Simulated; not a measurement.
# TaB2, a composed functional: a self-consistent calculation at fixed positions

Program: an electronic-structure code (development build), plane waves with its own PAW datasets. The cell is a crystal's, with a point defect. It was generated, and needn't be a real material.

## Input

Lengths are in Å, energies in eV and positions fractional. Keys for the starting density, mixing and convergence are left out.

```yaml
crystal:
  lattice:
    - [0.007555, 3.046175, 0.00847]
    - [3.036231, 0.007555, 0.004148]
    - [1.517091, 1.51706, -3.518552]
  atoms:
    - { symbol: Ta, position: [0.961561, 0.042321, 0.925089] }
    - { symbol: B, position: [0.221535, 0.788032, 0.457771] }
    - { symbol: B, position: [0.752589, 0.23496, 0.436923] }
kpoints:
  mp_grid: { grid: [4, 4, 3], shift: [0, 0, 0] }
magnetization:
  spin_polarized: false
scf:
  occupations: { method: fermi_dirac }
hamiltonian:
  pseudopotentials: { kind: paw }
  xc:
    exchange: hjs_pbesol
    correlation: pbesol
    exx: { coeff: 0.337, omega: 0.273 }
basis:
  ecutwfc: 420
```

## Result

The hybrid ran on the mesh above. Its free energy and density were then corrected to a 6×6×5 mesh, by adding the change that a PBEsol run showed between the two meshes.

- Free energy: -10157.6816 eV per cell, -3385.8939 eV per atom (its zero depends on the PAW datasets)
- Valence electrons: 19
- k-points at the start of the run: 26
- Spin: not polarised

Electrons near each atom are the smooth valence density's integral over a sphere (radii in Å: Ta 1.40, B 1.15). The spheres may overlap, only waves up to 11 Å⁻¹ are summed, and the values aren't ionic charges.

| Atom | Electrons |
|---|---|
| Ta 1 | 11.60 |
| B 2 | 3.03 |
| B 3 | 3.03 |

Long-wave Fourier components of the smooth valence density, as the integral over the cell of the density times exp(-iG·r), in electrons:

| h k l | d, Å | Re | Im |
|---|---|---|---|
| 0 0 1 | 3.525 | 3.63 | 2.42 |
| 1 0 0 | 2.802 | 6.15 | 1.45 |
| 0 1 0 | 2.791 | 6.25 | -1.62 |
| 1 0 1 | 2.791 | 4.46 | 3.89 |
| 0 1 1 | 2.786 | 5.25 | 1.08 |
| 1 1 1 | 2.156 | 2.30 | 1.29 |
| 1 -1 0 | 2.145 | 2.15 | 1.77 |
| 1 0 -1 | 1.866 | 2.72 | -0.70 |
| 0 1 -1 | 1.861 | 2.12 | -1.90 |
| 0 1 2 | 1.856 | 2.41 | 1.93 |
| 1 0 2 | 1.856 | 1.15 | 2.61 |
| 1 1 0 | 1.844 | 3.54 | -0.02 |
| 1 1 2 | 1.834 | 2.13 | 2.49 |
| 1 -1 -1 | 1.834 | 3.31 | 0.04 |

This state isn't known to be the ground state.
